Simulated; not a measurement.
# AsC, PBE: a self-consistent calculation at fixed positions

Program: an electronic-structure code (development build), plane waves with its own PAW datasets. The cell is a known structure type with other elements put in, then strained and with its atoms displaced. It was generated, and needn't be a real material.

## Input

Lengths are in Å, energies in eV and positions fractional. Keys for the starting density, mixing and convergence are left out.

```yaml
crystal:
  lattice:
    - [-0.045549, 2.515358, 2.610669]
    - [2.450114, 0.104729, 2.460391]
    - [2.641213, 2.556179, -0.08637]
  atoms:
    - { symbol: As, position: [0.999355, 0.002189, 0.996266] }
    - { symbol: C, position: [0.302997, 0.207409, 0.290603] }
kpoints:
  mp_grid: { grid: [6, 6, 6], shift: [0.5, 0.0, 0.0] }
magnetization:
  spin_polarized: false
scf:
  occupations: { method: methfessel_paxton, width: 0.2026 }
  lower_state_search: "off"
hamiltonian:
  pseudopotentials: { kind: paw }
  xc: pbe
basis:
  ecutwfc: 420
```

## Result

- Free energy: -5104.0258 eV per cell, -2552.0129 eV per atom (its zero depends on the PAW datasets)
- Energy extrapolated to zero smearing: -5104.0260 eV per cell
- Valence electrons: 19
- k-points at the start of the run: 108
- Spin: not polarised

Electrons near each atom are the smooth valence density's integral over a sphere (radii in Å: As 1.40, C 1.06). The spheres may overlap, only waves up to 11 Å⁻¹ are summed, and the values aren't ionic charges.

| Atom | Electrons |
|---|---|
| As 1 | 13.99 |
| C 2 | 3.50 |

Long-wave Fourier components of the smooth valence density, as its integral over the cell times exp(-iG·r), in electrons:

| h k l | d, Å | Re | Im |
|---|---|---|---|
| 0 0 1 | 3.053 | 9.44 | -2.04 |
| 1 0 0 | 2.987 | 9.17 | -2.15 |
| 1 1 1 | 2.925 | 10.5 | 2.26 |
| 0 1 0 | 2.765 | 10.0 | -2.19 |
| 1 1 0 | 2.570 | 7.07 | 0.00 |
| 0 1 1 | 2.557 | 7.05 | 0.03 |
| 1 0 1 | 2.480 | 7.23 | 1.24 |
| 1 0 -1 | 1.903 | 7.83 | -0.22 |
| 1 1 2 | 1.835 | 7.29 | -0.23 |
| 2 1 1 | 1.811 | 7.11 | -0.39 |
| 0 1 -1 | 1.759 | 6.85 | 0.13 |
| 1 2 1 | 1.734 | 6.87 | -0.04 |
| 1 -1 0 | 1.730 | 6.66 | -0.27 |
| 0 1 2 | 1.602 | 5.72 | 0.69 |

This state isn't known to be the ground state.
